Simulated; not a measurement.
# Sn2Co4Nb2, PBE: a self-consistent calculation at fixed positions

Program: an electronic-structure code (development build), plane waves with its own PAW datasets. The cell is a slab in vacuum. It was generated, and needn't be a real material.

## Input

Lengths are in Å, energies in eV and positions fractional. Keys for the starting density, mixing and convergence are left out.

```yaml
crystal:
  lattice:
    - [4.322532, 0.0, 0.0]
    - [2.138176, -3.781814, 0.0]
    - [0.0, 0.0, 19.155678]
  atoms:
    - { symbol: Sn, position: [0.688855, 0.506049, 0.068701] }
    - { symbol: Sn, position: [0.903677, 0.02956, 0.262898] }
    - { symbol: Co, position: [0.303601, 0.342639, 0.02876] }
    - { symbol: Co, position: [0.596052, 0.683566, 0.214827] }
    - { symbol: Co, position: [0.962308, 0.935856, 0.118511] }
    - { symbol: Co, position: [0.320056, 0.26447, 0.2787] }
    - { symbol: Nb, position: [0.269168, 0.284349, 0.153262] }
    - { symbol: Nb, position: [0.609866, 0.660553, 0.344776] }
kpoints:
  mp_grid: { grid: [5, 5, 1], shift: [0.0, 0.0, 0.0] }
magnetization:
  spin_polarized: false
scf:
  occupations: { method: fermi_dirac }
  lower_state_search: "off"
hamiltonian:
  pseudopotentials: { kind: paw }
  xc: pbe
basis:
  ecutwfc: 420
```

## Result

- Free energy: -41651.8203 eV per cell, -5206.4775 eV per atom (its zero depends on the PAW datasets)
- Energy extrapolated to zero smearing: -41651.6358 eV per cell
- Valence electrons: 122
- k-points at the start of the run: 13
- Spin: not polarised

Electrons near each atom are the smooth valence density's integral over a sphere (radii in Å: Sn 1.40, Co 1.39, Nb 1.40). The spheres may overlap, only waves up to 11 Å⁻¹ are summed, and the values aren't ionic charges.

| Atom | Electrons |
|---|---|
| Sn 1 | 12.66 |
| Sn 2 | 12.70 |
| Co 3 | 16.74 |
| Co 4 | 16.93 |
| Co 5 | 16.89 |
| Co 6 | 17.20 |
| Nb 7 | 11.60 |
| Nb 8 | 11.17 |

Long-wave Fourier components of the smooth valence density, as its integral over the cell times exp(-iG·r), in electrons:

| h k l | d, Å | Re | Im |
|---|---|---|---|
| 0 0 1 | 19.156 | 41.2 | -88.0 |
| 0 0 2 | 9.578 | -26.7 | -31.4 |
| 0 0 3 | 6.385 | 8.60 | 0.43 |
| 0 0 4 | 4.789 | 11.4 | -25.7 |
| 0 0 5 | 3.831 | -11.6 | -18.6 |
| 0 1 0 | 3.782 | -8.06 | -9.99 |
| 1 0 0 | 3.763 | -11.5 | -3.22 |
| 1 1 0 | 3.743 | -8.70 | 2.25 |
| 0 1 1 | 3.710 | -9.41 | -10.9 |
| 0 1 -1 | 3.710 | -4.94 | -9.13 |
| 1 0 1 | 3.692 | 4.85 | 2.04 |
| 1 0 -1 | 3.692 | 1.24 | -14.7 |
| 1 1 1 | 3.674 | -3.10 | 15.7 |
| 1 1 -1 | 3.674 | 3.07 | 4.63 |

This state isn't known to be the ground state.
